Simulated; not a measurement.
# Zn2Pr2, r2SCAN: a self-consistent calculation at fixed positions

Program: an electronic-structure code (development build), plane waves with its own PAW datasets. The cell is a slab in vacuum. It was generated, and needn't be a real material.

## Input

Lengths are in Å, energies in eV and positions fractional. Keys for the starting density, mixing and convergence are left out.

```yaml
crystal:
  lattice:
    - [3.646843, 0.0, 0.0]
    - [0.119517, -5.17486, 0.0]
    - [0.0, 0.0, 15.457848]
  atoms:
    - { symbol: Zn, position: [0.905601, 0.711705, 0.089817] }
    - { symbol: Zn, position: [0.930562, 0.242181, 0.238709] }
    - { symbol: Pr, position: [0.492869, 0.229643, 0.090345] }
    - { symbol: Pr, position: [0.472342, 0.724617, 0.285171] }
kpoints:
  mp_grid: { grid: [5, 4, 1], shift: [0.0, 0.5, 0.0] }
magnetization:
  spin_polarized: false
scf:
  occupations: { method: methfessel_paxton, width: 0.0224 }
hamiltonian:
  pseudopotentials: { kind: paw }
  xc: r2scan
basis:
  ecutwfc: 500
```

## Result

- Free energy: -20543.9372 eV per cell, -5135.9843 eV per atom (its zero depends on the PAW datasets)
- Energy extrapolated to zero smearing: -20543.9370 eV per cell
- Valence electrons: 50
- k-points at the start of the run: 10
- Spin: not polarised

Electrons near each atom are the smooth valence density's integral over a sphere (radii in Å: Zn 1.40, Pr 1.40). The spheres may overlap, only waves up to 11 Å⁻¹ are summed, and the values aren't ionic charges.

| Atom | Electrons |
|---|---|
| Zn 1 | 11.10 |
| Zn 2 | 11.23 |
| Pr 3 | 10.41 |
| Pr 4 | 10.35 |

Long-wave Fourier components of the smooth valence density, as its integral over the cell times exp(-iG·r), in electrons:

| h k l | d, Å | Re | Im |
|---|---|---|---|
| 0 0 1 | 15.458 | 18.7 | -37.1 |
| 0 0 2 | 7.729 | -11.9 | -17.3 |
| 0 1 0 | 5.175 | -2.31 | -0.39 |
| 0 0 3 | 5.153 | 0.92 | -1.98 |
| 0 1 1 | 4.907 | -2.03 | 0.08 |
| 0 1 -1 | 4.907 | 0.40 | -3.10 |
| 0 1 2 | 4.300 | -3.39 | 3.87 |
| 0 1 -2 | 4.300 | 3.60 | 2.73 |
| 0 0 4 | 3.865 | 3.04 | -16.4 |
| 0 1 3 | 3.651 | 4.77 | 7.05 |
| 0 1 -3 | 3.651 | -6.11 | 5.36 |
| 1 0 0 | 3.646 | 2.52 | 7.73 |
| 1 0 1 | 3.549 | 8.16 | 2.37 |
| 1 0 -1 | 3.549 | -2.62 | 6.92 |

This state isn't known to be the ground state.
